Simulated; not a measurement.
# Nd2Pd2Re2, PBE: a self-consistent calculation at fixed positions

Program: an electronic-structure code (development build), plane waves with its own PAW datasets. The cell is a known structure type with other elements put in, then strained and with its atoms displaced. It was generated, and needn't be a real material.

## Input

Lengths are in Å, energies in eV and positions fractional. Keys for the starting density, mixing and convergence are left out.

```yaml
crystal:
  lattice:
    - [2.028561, 3.452895, 0.01708]
    - [-2.026282, 3.451579, -0.00409]
    - [0.038521, 0.013646, 7.344341]
  atoms:
    - { symbol: Nd, position: [0.006171, 0.987012, 0.498792] }
    - { symbol: Nd, position: [0.0112, 0.996001, 0.000448] }
    - { symbol: Pd, position: [0.682627, 0.652539, 0.758579] }
    - { symbol: Pd, position: [0.344717, 0.328762, 0.248966] }
    - { symbol: Re, position: [0.336126, 0.326919, 0.740798] }
    - { symbol: Re, position: [0.657373, 0.689138, 0.251917] }
kpoints:
  mp_grid: { grid: [5, 5, 3], shift: [0.0, 0.5, 0.5] }
magnetization:
  spin_polarized: false
scf:
  occupations: { method: fermi_dirac }
  lower_state_search: "off"
hamiltonian:
  pseudopotentials: { kind: paw }
  xc: pbe
basis:
  ecutwfc: 420
```

## Result

- Free energy: -50336.9135 eV per cell, -8389.4856 eV per atom (its zero depends on the PAW datasets)
- Energy extrapolated to zero smearing: -50336.5065 eV per cell
- Valence electrons: 94
- k-points at the start of the run: 38
- Spin: not polarised

Electrons near each atom are the smooth valence density's integral over a sphere (radii in Å: Nd 1.40, Pd 1.40, Re 1.40). The spheres may overlap, only waves up to 11 Å⁻¹ are summed, and the values aren't ionic charges.

| Atom | Electrons |
|---|---|
| Nd 1 | 11.91 |
| Nd 2 | 11.87 |
| Pd 3 | 18.17 |
| Pd 4 | 18.20 |
| Re 5 | 14.25 |
| Re 6 | 14.29 |

Long-wave Fourier components of the smooth valence density, as its integral over the cell times exp(-iG·r), in electrons:

| h k l | d, Å | Re | Im |
|---|---|---|---|
| 0 0 1 | 7.344 | 0.06 | -0.17 |
| 0 0 2 | 3.672 | -29.9 | 0.42 |
| 1 0 0 | 3.497 | -7.09 | 0.01 |
| 0 1 0 | 3.495 | -5.93 | 0.46 |
| 1 1 0 | 3.452 | -7.34 | 0.63 |
| 1 0 1 | 3.171 | -6.24 | 2.72 |
| 0 1 -1 | 3.165 | 4.54 | 2.49 |
| 0 1 1 | 3.147 | -4.78 | -1.65 |
| 1 0 -1 | 3.144 | 6.22 | -1.40 |
| 1 1 1 | 3.129 | 6.41 | -1.63 |
| 1 1 -1 | 3.120 | -6.51 | -1.25 |
| 1 0 2 | 2.546 | 25.1 | -1.24 |
| 0 1 -2 | 2.541 | 28.0 | 1.08 |
| 0 1 2 | 2.523 | 24.1 | 0.67 |

This state isn't known to be the ground state.
